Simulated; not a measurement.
# Ag3S6K2, r2SCAN: a self-consistent calculation at fixed positions

Program: an electronic-structure code (development build), plane waves with its own PAW datasets. The cell is a crystal's, with a point defect. It was generated, and needn't be a real material.

## Input

Lengths are in Å, energies in eV and positions fractional. Keys for the starting density, mixing and convergence are left out.

```yaml
crystal:
  lattice:
    - [7.273003, -0.106521, -0.051574]
    - [-3.728752, 6.274037, 0.122528]
    - [-3.714191, 2.228517, 6.53717]
  atoms:
    - { symbol: Ag, position: [0.987012, 0.506988, 0.467593] }
    - { symbol: Ag, position: [0.962813, 0.984548, 0.484032] }
    - { symbol: S, position: [0.69577, 0.237371, 0.665232] }
    - { symbol: S, position: [0.721901, 0.76988, 0.705922] }
    - { symbol: S, position: [0.275945, 0.30333, 0.674393] }
    - { symbol: S, position: [0.25417, 0.756331, 0.32863] }
    - { symbol: S, position: [0.777923, 0.722405, 0.327693] }
    - { symbol: S, position: [0.221368, 0.162424, 0.353759] }
    - { symbol: K, position: [0.674193, 0.286339, 0.083642] }
    - { symbol: K, position: [0.296185, 0.715529, 0.929613] }
    - { symbol: Ag, position: [0.547192, 0.516324, 0.518732] }
kpoints:
  mp_grid: { grid: [3, 3, 3], shift: [0.0, 0.5, 0.0] }
magnetization:
  spin_polarized: false
scf:
  occupations: { method: fermi_dirac }
  lower_state_search: "off"
hamiltonian:
  pseudopotentials: { kind: paw }
  xc: r2scan
basis:
  ecutwfc: 500
```

## Result

- Free energy: -31330.2676 eV per cell, -2848.2061 eV per atom (its zero depends on the PAW datasets)
- Energy extrapolated to zero smearing: -31330.1565 eV per cell
- Valence electrons: 111
- k-points at the start of the run: 14
- Spin: not polarised

Electrons near each atom are the smooth valence density's integral over a sphere (radii in Å: Ag 1.40, S 1.32, K 1.40). The spheres may overlap, only waves up to 11 Å⁻¹ are summed, and the values aren't ionic charges.

| Atom | Electrons |
|---|---|
| Ag 1 | 18.38 |
| Ag 2 | 18.55 |
| S 3 | 5.20 |
| S 4 | 5.24 |
| S 5 | 5.28 |
| S 6 | 5.28 |
| S 7 | 5.63 |
| S 8 | 5.40 |
| K 9 | 7.81 |
| K 10 | 7.79 |
| Ag 11 | 18.57 |

Long-wave Fourier components of the smooth valence density, as its integral over the cell times exp(-iG·r), in electrons:

| h k l | d, Å | Re | Im |
|---|---|---|---|
| 0 0 1 | 6.476 | -51.5 | -2.85 |
| 1 -1 -1 | 6.092 | -23.3 | -1.26 |
| 1 0 0 | 5.911 | 9.95 | 9.38 |
| 0 1 0 | 5.868 | -18.6 | 5.04 |
| 0 1 1 | 5.311 | 14.5 | -4.44 |
| 1 -1 0 | 5.253 | 12.9 | -6.45 |
| 1 0 -1 | 5.216 | -18.2 | 1.02 |
| 1 -1 -2 | 3.912 | 8.22 | 2.49 |
| 1 0 1 | 3.830 | -18.8 | -16.7 |
| 0 1 -1 | 3.771 | 9.83 | -0.89 |
| 1 -2 -1 | 3.646 | -9.03 | 3.18 |
| 2 -1 -1 | 3.635 | 18.3 | -4.16 |
| 1 1 0 | 3.556 | 17.6 | -0.18 |
| 0 1 2 | 3.342 | -28.2 | 3.97 |

This state isn't known to be the ground state.
